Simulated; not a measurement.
# Ag2Al2S4, a composed functional: a self-consistent calculation at fixed positions

Program: an electronic-structure code (development build), plane waves with its own PAW datasets. The cell is strained, with displaced atoms. It was generated, and needn't be a real material.

## Input

Lengths are in Å, energies in eV and positions fractional. Keys for the starting density, mixing and convergence are left out.

```yaml
crystal:
  lattice:
    - [5.3234, 3.088824, -0.003284]
    - [-1.788569, 3.11325, 0.003018]
    - [3.549827, -0.008958, 7.040869]
  atoms:
    - { symbol: Ag, position: [0.425808, 0.291795, 0.514312] }
    - { symbol: Ag, position: [0.882549, 0.831875, 0.534894] }
    - { symbol: Al, position: [0.959778, 0.972994, 0.010886] }
    - { symbol: Al, position: [0.43944, 0.543058, 0.992669] }
    - { symbol: S, position: [0.062568, 0.69811, 0.20191] }
    - { symbol: S, position: [0.520994, 0.146528, 0.208646] }
    - { symbol: S, position: [0.41151, 0.886212, 0.829964] }
    - { symbol: S, position: [0.887854, 0.41445, 0.816245] }
kpoints:
  mp_grid: { grid: [2, 3, 2], shift: [0, 0, 0] }
magnetization:
  spin_polarized: false
scf:
  occupations: { method: fermi_dirac }
hamiltonian:
  pseudopotentials: { kind: paw }
  xc:
    exchange: pbe
    correlation: pbe
    exx: { coeff: 0.337, omega: 0.215 }
basis:
  ecutwfc: 420
```

## Result

The hybrid ran on the mesh above. Its free energy and density were then corrected to a 3×5×3 mesh, by adding the change that a PBE run showed between the two meshes.

- Free energy: -19881.5451 eV per cell, -2485.1931 eV per atom (its zero depends on the PAW datasets)
- Valence electrons: 68
- k-points at the start of the run: 8
- Spin: not polarised

Electrons near each atom are the smooth valence density's integral over a sphere (radii in Å: Ag 1.40, Al 1.40, S 1.32). The spheres may overlap, only waves up to 11 Å⁻¹ are summed, and the values aren't ionic charges.

| Atom | Electrons |
|---|---|
| Ag 1 | 18.09 |
| Ag 2 | 17.98 |
| Al 3 | 2.09 |
| Al 4 | 2.60 |
| S 5 | 5.58 |
| S 6 | 5.53 |
| S 7 | 5.59 |
| S 8 | 5.40 |

Long-wave Fourier components of the smooth valence density, as the integral over the cell of the density times exp(-iG·r), in electrons:

| h k l | d, Å | Re | Im |
|---|---|---|---|
| 0 0 1 | 7.044 | -22.6 | 4.48 |
| 1 0 0 | 5.642 | -3.26 | 2.90 |
| 1 0 1 | 5.638 | -1.03 | -2.68 |
| 1 0 -1 | 3.735 | 4.95 | -4.64 |
| 1 0 2 | 3.731 | -0.52 | -0.69 |
| 0 0 2 | 3.522 | 18.2 | -6.76 |
| 0 1 0 | 3.481 | 3.82 | 0.11 |
| 0 1 -1 | 3.478 | -1.48 | 2.84 |
| 1 1 0 | 3.107 | -7.44 | 25.4 |
| 1 -1 1 | 3.095 | -25.5 | 14.9 |
| 2 0 1 | 3.077 | -17.0 | -22.7 |
| 0 1 1 | 2.855 | -3.78 | 2.10 |
| 0 1 -2 | 2.850 | -0.24 | 0.32 |
| 1 1 1 | 2.844 | 9.56 | -25.2 |

This state isn't known to be the ground state.
